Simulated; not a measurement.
# LaN4H12, r2SCAN: a self-consistent calculation at fixed positions

Program: an electronic-structure code (development build), plane waves with its own PAW datasets. The system is an isolated atom, molecule or cluster in a periodic box.

## Input

Lengths are in Å, energies in eV and positions fractional. Keys for the starting density, mixing and convergence are left out.

```yaml
crystal:
  lattice:
    - [15.507728, 0.0, 0.0]
    - [0.0, 15.507728, 0.0]
    - [0.0, 0.0, 15.507728]
  atoms:
    - { symbol: La, position: [0.5, 0.5, 0.5] }
    - { symbol: "N", position: [0.675274369, 0.5, 0.5] }
    - { symbol: H, position: [0.698952886, 0.5, 0.561363685] }
    - { symbol: H, position: [0.698952886, 0.44685749, 0.469318158] }
    - { symbol: H, position: [0.698952886, 0.55314251, 0.469318158] }
    - { symbol: "N", position: [0.5, 0.675274369, 0.5] }
    - { symbol: H, position: [0.5, 0.698952886, 0.561363685] }
    - { symbol: H, position: [0.55314251, 0.698952886, 0.469318158] }
    - { symbol: H, position: [0.44685749, 0.698952886, 0.469318158] }
    - { symbol: "N", position: [0.324725631, 0.5, 0.5] }
    - { symbol: H, position: [0.301047114, 0.5, 0.561363685] }
    - { symbol: H, position: [0.301047114, 0.55314251, 0.469318158] }
    - { symbol: H, position: [0.301047114, 0.44685749, 0.469318158] }
    - { symbol: "N", position: [0.5, 0.324725631, 0.5] }
    - { symbol: H, position: [0.5, 0.301047114, 0.561363685] }
    - { symbol: H, position: [0.44685749, 0.301047114, 0.469318158] }
    - { symbol: H, position: [0.55314251, 0.301047114, 0.469318158] }
kpoints:
  mp_grid: { grid: [1, 1, 1], shift: [0.0, 0.0, 0.0] }
magnetization:
  spin_polarized: true
scf:
  occupations: { method: methfessel_paxton, width: 0.0162 }
hamiltonian:
  pseudopotentials: { kind: paw }
  xc: r2scan
basis:
  ecutwfc: 500
```

## Result

- Free energy: -7997.8671 eV per cell, -470.4628 eV per atom (its zero depends on the PAW datasets)
- Energy extrapolated to zero smearing: -7997.8671 eV per cell
- Valence electrons: 43
- k-points at the start of the run: 1 (the crystal's symmetry wasn't imposed)
- Spin: collinear
- Total spin moment of the cell: about 1.0 μB

Electrons near each atom are the smooth valence density's integral over a sphere (radii in Å: La 1.40, N 1.02, H 0.66). The spheres may overlap, only waves up to 11 Å⁻¹ are summed, and the values aren't ionic charges. The spin moments are the program's own, from other spheres that don't overlap.

| Atom | Electrons | Spin moment, μB |
|---|---|---|
| La 1 | 8.16 | 0.34 |
| N 2 | 5.48 | 0.00 |
| H 3 | 0.95 | 0.00 |
| H 4 | 0.95 | 0.00 |
| H 5 | 0.95 | 0.00 |
| N 6 | 5.48 | 0.00 |
| H 7 | 0.95 | 0.00 |
| H 8 | 0.95 | 0.00 |
| H 9 | 0.95 | 0.00 |
| N 10 | 5.48 | 0.00 |
| H 11 | 0.95 | 0.00 |
| H 12 | 0.95 | 0.00 |
| H 13 | 0.95 | 0.00 |
| N 14 | 5.48 | 0.00 |
| H 15 | 0.95 | 0.00 |
| H 16 | 0.95 | 0.00 |
| H 17 | 0.95 | 0.00 |

Long-wave Fourier components of the smooth valence density, as its integral over the cell times exp(-iG·r), in electrons:

| h k l | d, Å | Re | Im |
|---|---|---|---|
| 0 0 1 | 15.508 | -41.2 | -0.04 |
| 0 1 0 | 15.508 | -32.4 | 0.00 |
| 1 0 0 | 15.508 | -32.4 | 0.00 |
| 0 1 1 | 10.966 | 31.1 | -0.01 |
| 0 1 -1 | 10.966 | 31.1 | 0.01 |
| 1 0 1 | 10.966 | 31.1 | -0.01 |
| 1 0 -1 | 10.966 | 31.1 | 0.01 |
| 1 1 0 | 10.966 | 22.5 | 0.00 |
| 1 -1 0 | 10.966 | 22.6 | 0.00 |
| 1 1 1 | 8.953 | -21.6 | 0.01 |
| 1 1 -1 | 8.953 | -21.6 | -0.01 |
| 1 -1 1 | 8.953 | -21.6 | 0.02 |
| 1 -1 -1 | 8.953 | -21.6 | -0.02 |
| 0 0 2 | 7.754 | 36.9 | 0.17 |

This state isn't known to be the ground state.
